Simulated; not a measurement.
# BPrPd3, a composed functional: a self-consistent calculation at fixed positions

Program: an electronic-structure code (development build), plane waves with its own PAW datasets. The cell matches entry 1511296 of the Crystallography Open Database, at 1.041 times its volume per atom.

## Input

Lengths are in Å, energies in eV and positions fractional. Keys for the starting density, mixing and convergence are left out.

```yaml
crystal:
  lattice:
    - [4.25097436, 0.0, 0.0]
    - [0.0, 4.25097436, 0.0]
    - [0.0, 0.0, 4.25097436]
  atoms:
    - { symbol: B, position: [0.5, 0.5, 0.5] }
    - { symbol: Pr, position: [0.0, 0.0, 0.0] }
    - { symbol: Pd, position: [0.0, 0.5, 0.5] }
    - { symbol: Pd, position: [0.5, 0.0, 0.5] }
    - { symbol: Pd, position: [0.5, 0.5, 0.0] }
kpoints:
  mp_grid: { grid: [4, 4, 4], shift: [0.0, 0.0, 0.0] }
magnetization:
  spin_polarized: false
scf:
  occupations: { method: tetrahedron }
hamiltonian:
  pseudopotentials: { kind: paw }
  xc: { exchange: r2scan, correlation: pbe }
basis:
  ecutwfc: 500
```

## Result

- Free energy: -28061.0710 eV per cell, -5612.2142 eV per atom (its zero depends on the PAW datasets)
- Valence electrons: 70
- k-points at the start of the run: 36 (the crystal's symmetry wasn't imposed)
- Spin: not polarised

Electrons near each atom are the smooth valence density's integral over a sphere (radii in Å: B 1.15, Pr 1.40, Pd 1.40). The spheres may overlap, only waves up to 11 Å⁻¹ are summed, and the values aren't ionic charges.

| Atom | Electrons |
|---|---|
| B 1 | 3.20 |
| Pr 2 | 10.49 |
| Pd 3 | 17.61 |
| Pd 4 | 17.61 |
| Pd 5 | 17.61 |

Long-wave Fourier components of the smooth valence density, as its integral over the cell times exp(-iG·r), in electrons:

| h k l | d, Å | Re | Im |
|---|---|---|---|
| 0 0 1 | 4.251 | -8.19 | 0.00 |
| 0 1 0 | 4.251 | -8.20 | 0.00 |
| 1 0 0 | 4.251 | -8.20 | 0.00 |
| 0 1 1 | 3.006 | -4.77 | 0.00 |
| 0 1 -1 | 3.006 | -4.77 | 0.00 |
| 1 0 1 | 3.006 | -4.77 | 0.00 |
| 1 0 -1 | 3.006 | -4.77 | 0.00 |
| 1 1 0 | 3.006 | -4.80 | 0.00 |
| 1 -1 0 | 3.006 | -4.80 | 0.00 |
| 1 1 1 | 2.454 | 32.0 | 0.00 |
| 1 1 -1 | 2.454 | 32.0 | 0.00 |
| 1 -1 1 | 2.454 | 32.0 | 0.00 |
| 1 -1 -1 | 2.454 | 32.0 | 0.00 |
| 0 0 2 | 2.126 | 27.6 | 0.00 |

This state isn't known to be the ground state.
